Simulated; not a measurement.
# CuO4Gd2, PBEsol: a self-consistent calculation at fixed positions

Program: an electronic-structure code (development build), plane waves with its own PAW datasets. The cell is strained, with displaced atoms. It was generated, and needn't be a real material.

## Input

Lengths are in Å, energies in eV and positions fractional. Keys for the starting density, mixing and convergence are left out.

```yaml
crystal:
  lattice:
    - [0.016257, 3.892883, -0.005039]
    - [3.896283, 0.016257, -0.015148]
    - [1.979385, 1.962259, -5.905103]
  atoms:
    - { symbol: Cu, position: [0.02314, 0.009066, 0.967008] }
    - { symbol: O, position: [0.488339, 0.958627, 0.993307] }
    - { symbol: O, position: [0.033511, 0.446363, 0.983703] }
    - { symbol: O, position: [0.75047, 0.233182, 0.474233] }
    - { symbol: O, position: [0.218305, 0.762232, 0.513012] }
    - { symbol: Gd, position: [0.360867, 0.366886, 0.282803] }
    - { symbol: Gd, position: [0.644119, 0.6685, 0.733339] }
kpoints:
  mp_grid: { grid: [5, 5, 3], shift: [0.5, 0.0, 0.5] }
magnetization:
  spin_polarized: false
scf:
  occupations: { method: fermi_dirac, width: 0.1481 }
  lower_state_search: "off"
hamiltonian:
  pseudopotentials: { kind: paw }
  xc: pbesol
basis:
  ecutwfc: 420
```

## Result

- Free energy: -27281.6460 eV per cell, -3897.3780 eV per atom (its zero depends on the PAW datasets)
- Energy extrapolated to zero smearing: -27280.3889 eV per cell
- Valence electrons: 79
- k-points at the start of the run: 38
- Spin: not polarised

Electrons near each atom are the smooth valence density's integral over a sphere (radii in Å: Cu 1.40, O 0.95, Gd 1.40). The spheres may overlap, only waves up to 11 Å⁻¹ are summed, and the values aren't ionic charges.

| Atom | Electrons |
|---|---|
| Cu 1 | 19.47 |
| O 2 | 5.69 |
| O 3 | 5.70 |
| O 4 | 5.62 |
| O 5 | 5.61 |
| Gd 6 | 15.91 |
| Gd 7 | 15.98 |

Long-wave Fourier components of the smooth valence density, as its integral over the cell times exp(-iG·r), in electrons:

| h k l | d, Å | Re | Im |
|---|---|---|---|
| 0 0 1 | 5.895 | 12.3 | 4.21 |
| 0 1 1 | 3.708 | -3.67 | 4.42 |
| 1 0 1 | 3.699 | -0.54 | 0.96 |
| 1 0 0 | 3.694 | 1.00 | -3.34 |
| 0 1 0 | 3.691 | 2.44 | 0.36 |
| 0 0 2 | 2.947 | 10.9 | 9.77 |
| 0 1 2 | 2.778 | 31.6 | 1.10 |
| 1 0 2 | 2.769 | 28.5 | 0.91 |
| 1 1 1 | 2.765 | 16.6 | -7.19 |
| 1 0 -1 | 2.762 | 27.8 | -5.77 |
| 0 1 -1 | 2.756 | 31.0 | -4.75 |
| 1 -1 0 | 2.742 | 17.1 | 2.93 |
| 1 1 2 | 2.511 | 12.4 | 1.58 |
| 1 1 0 | 2.497 | 8.61 | -2.96 |

This state isn't known to be the ground state.
